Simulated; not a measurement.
# Au4Sb4, a composed functional: a self-consistent calculation at fixed positions

Program: an electronic-structure code (development build), plane waves with its own PAW datasets. The cell is a known structure type with other elements put in, at an estimated volume. It was generated, and needn't be a real material.

## Input

Lengths are in Å, energies in eV and positions fractional. Keys for the starting density, mixing and convergence are left out.

```yaml
crystal:
  lattice:
    - [5.618138, 0.0, 0.0]
    - [0.0, 5.618138, 0.0]
    - [0.0, 0.0, 5.618138]
  atoms:
    - { symbol: Au, position: [0.15, 0.15, 0.15] }
    - { symbol: Au, position: [0.35, 0.85, 0.65] }
    - { symbol: Au, position: [0.65, 0.35, 0.85] }
    - { symbol: Au, position: [0.85, 0.65, 0.35] }
    - { symbol: Sb, position: [0.844, 0.844, 0.844] }
    - { symbol: Sb, position: [0.656, 0.156, 0.344] }
    - { symbol: Sb, position: [0.344, 0.656, 0.156] }
    - { symbol: Sb, position: [0.156, 0.344, 0.656] }
kpoints:
  mp_grid: { grid: [3, 3, 3], shift: [0.0, 0.0, 0.0] }
magnetization:
  spin_polarized: false
scf:
  occupations: { method: tetrahedron }
  lower_state_search: "off"
hamiltonian:
  pseudopotentials: { kind: paw }
  xc: { exchange: rpw86, correlation: pbe }
basis:
  ecutwfc: 420
```

## Result

- Free energy: -79053.2204 eV per cell, -9881.6526 eV per atom (its zero depends on the PAW datasets)
- Valence electrons: 136
- k-points at the start of the run: 4
- Spin: not polarised

Electrons near each atom are the smooth valence density's integral over a sphere (radii in Å: Au 1.40, Sb 1.40). The spheres may overlap, only waves up to 11 Å⁻¹ are summed, and the values aren't ionic charges.

| Atom | Electrons |
|---|---|
| Au 1 | 17.80 |
| Au 2 | 17.80 |
| Au 3 | 17.80 |
| Au 4 | 17.80 |
| Sb 5 | 13.00 |
| Sb 6 | 13.00 |
| Sb 7 | 13.00 |
| Sb 8 | 13.00 |

Long-wave Fourier components of the smooth valence density, as its integral over the cell times exp(-iG·r), in electrons:

| h k l | d, Å | Re | Im |
|---|---|---|---|
| 0 1 1 | 3.973 | 0.00 | -7.28 |
| 0 1 -1 | 3.973 | 0.00 | -7.28 |
| 1 0 1 | 3.973 | 0.00 | -7.28 |
| 1 0 -1 | 3.973 | 0.00 | 7.28 |
| 1 1 0 | 3.973 | 0.00 | -7.28 |
| 1 -1 0 | 3.973 | 0.00 | -7.28 |
| 1 1 1 | 3.244 | 16.6 | 4.95 |
| 1 1 -1 | 3.244 | 16.6 | -4.95 |
| 1 -1 1 | 3.244 | 16.6 | -4.95 |
| 1 -1 -1 | 3.244 | 16.6 | 4.95 |
| 0 0 2 | 2.809 | -26.2 | 0.00 |
| 0 2 0 | 2.809 | -26.2 | 0.00 |
| 2 0 0 | 2.809 | -26.2 | 0.00 |
| 0 1 2 | 2.513 | 0.00 | -6.27 |

This state isn't known to be the ground state.
